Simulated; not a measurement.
# Y2Cl6, a composed functional: a self-consistent calculation at fixed positions

Program: an electronic-structure code (development build), plane waves with its own PAW datasets. The cell is a known structure type with other elements put in, at an estimated volume. It was generated, and needn't be a real material.

## Input

Lengths are in Å, energies in eV and positions fractional. Keys for the starting density, mixing and convergence are left out.

```yaml
crystal:
  lattice:
    - [7.280047, 0.0, 0.0]
    - [-3.640024, 6.304711, 0.0]
    - [0.0, 0.0, 4.058752]
  atoms:
    - { symbol: "Y", position: [0.3333, 0.6667, 0.25] }
    - { symbol: "Y", position: [0.6666, 0.3333, 0.75] }
    - { symbol: Cl, position: [0.39, 0.3027, 0.25] }
    - { symbol: Cl, position: [0.0873, 0.39, 0.75] }
    - { symbol: Cl, position: [0.6973, 0.0873, 0.25] }
    - { symbol: Cl, position: [0.61, 0.6973, 0.75] }
    - { symbol: Cl, position: [0.9127, 0.61, 0.25] }
    - { symbol: Cl, position: [0.3027, 0.9127, 0.75] }
kpoints:
  mp_grid: { grid: [3, 3, 5], shift: [0.0, 0.0, 0.5] }
magnetization:
  spin_polarized: false
scf:
  occupations: { method: methfessel_paxton, width: 0.0368 }
  lower_state_search: "off"
hamiltonian:
  pseudopotentials: { kind: paw }
  xc:
    exchange: { pbe: { weight: 1.0, kappa: 1.176, mu: 0.1103 } }
    correlation: pbesol
basis:
  ecutwfc: 420
```

## Result

- Free energy: -13943.4118 eV per cell, -1742.9265 eV per atom (its zero depends on the PAW datasets)
- Energy extrapolated to zero smearing: -13943.4118 eV per cell
- Valence electrons: 64
- k-points at the start of the run: 15
- Spin: not polarised

Electrons near each atom are the smooth valence density's integral over a sphere (radii in Å: Y 1.40, Cl 1.28). The spheres may overlap, only waves up to 11 Å⁻¹ are summed, and the values aren't ionic charges.

| Atom | Electrons |
|---|---|
| Y 1 | 8.72 |
| Y 2 | 8.72 |
| Cl 3 | 6.24 |
| Cl 4 | 6.24 |
| Cl 5 | 6.24 |
| Cl 6 | 6.24 |
| Cl 7 | 6.24 |
| Cl 8 | 6.24 |

Long-wave Fourier components of the smooth valence density, as the integral over the cell of the density times exp(-iG·r), in electrons:

| h k l | d, Å | Re | Im |
|---|---|---|---|
| 0 1 0 | 6.305 | -11.6 | 0.00 |
| 1 -1 0 | 6.305 | -11.6 | 0.00 |
| 1 0 0 | 6.305 | -11.6 | 0.00 |
| 1 -2 0 | 3.640 | 2.72 | 0.00 |
| 1 1 0 | 3.640 | 2.72 | 0.00 |
| 2 -1 0 | 3.640 | 2.72 | 0.01 |
| 0 1 1 | 3.413 | 3.31 | 0.00 |
| 0 1 -1 | 3.413 | -3.31 | 0.00 |
| 1 -1 1 | 3.413 | 3.31 | 0.00 |
| 1 -1 -1 | 3.413 | -3.31 | 0.00 |
| 1 0 1 | 3.413 | -3.31 | 0.00 |
| 1 0 -1 | 3.413 | 3.31 | 0.00 |
| 0 2 0 | 3.152 | -6.40 | 0.00 |
| 2 -2 0 | 3.152 | -6.39 | 0.00 |

This state isn't known to be the ground state.
